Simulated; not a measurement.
# CuZr2Si3, PBEsol: a self-consistent calculation at fixed positions

Program: an electronic-structure code (development build), plane waves with its own PAW datasets. The cell is a known structure type with other elements put in, at an estimated volume. It was generated, and needn't be a real material.

## Input

Lengths are in Å, energies in eV and positions fractional. Keys for the starting density, mixing and convergence are left out.

```yaml
crystal:
  lattice:
    - [3.571786, 0.0, 0.0]
    - [0.0, 3.571786, 0.0]
    - [0.0, 0.0, 7.883508]
  atoms:
    - { symbol: Cu, position: [0.0, 0.0, 0.0] }
    - { symbol: Zr, position: [0.0, 0.5, 0.7365] }
    - { symbol: Zr, position: [0.5, 0.0, 0.2635] }
    - { symbol: Si, position: [0.5, 0.5, 0.0] }
    - { symbol: Si, position: [0.0, 0.5, 0.3835] }
    - { symbol: Si, position: [0.5, 0.0, 0.6165] }
kpoints:
  mp_grid: { grid: [5, 5, 3], shift: [0.5, 0.5, 0.5] }
magnetization:
  spin_polarized: false
scf:
  occupations: { method: fermi_dirac }
  lower_state_search: "off"
hamiltonian:
  pseudopotentials: { kind: paw }
  xc: pbesol
basis:
  ecutwfc: 420
```

## Result

- Free energy: -16711.2903 eV per cell, -2785.2150 eV per atom (its zero depends on the PAW datasets)
- Energy extrapolated to zero smearing: -16711.1944 eV per cell
- Valence electrons: 55
- k-points at the start of the run: 12
- Spin: not polarised

Electrons near each atom are the smooth valence density's integral over a sphere (radii in Å: Cu 1.40, Zr 1.40, Si 1.40). The spheres may overlap, only waves up to 11 Å⁻¹ are summed, and the values aren't ionic charges.

| Atom | Electrons |
|---|---|
| Cu 1 | 18.79 |
| Zr 2 | 10.27 |
| Zr 3 | 10.27 |
| Si 4 | 3.48 |
| Si 5 | 3.38 |
| Si 6 | 3.38 |

Long-wave Fourier components of the smooth valence density, as its integral over the cell times exp(-iG·r), in electrons:

| h k l | d, Å | Re | Im |
|---|---|---|---|
| 0 0 1 | 7.883 | 14.7 | 0.00 |
| 0 0 2 | 3.942 | 3.04 | 0.00 |
| 0 1 0 | 3.572 | 13.9 | 0.00 |
| 1 0 0 | 3.572 | 13.9 | 0.00 |
| 0 1 1 | 3.253 | 13.7 | -11.1 |
| 0 1 -1 | 3.253 | 13.7 | 11.1 |
| 1 0 1 | 3.253 | 13.7 | 11.1 |
| 1 0 -1 | 3.253 | 13.7 | -11.1 |
| 0 1 2 | 2.647 | 13.0 | 0.34 |
| 0 1 -2 | 2.647 | 13.0 | -0.34 |
| 1 0 2 | 2.647 | 13.0 | -0.34 |
| 1 0 -2 | 2.647 | 13.0 | 0.34 |
| 0 0 3 | 2.628 | 17.7 | 0.00 |
| 1 1 0 | 2.526 | 3.43 | 0.00 |

This state isn't known to be the ground state.
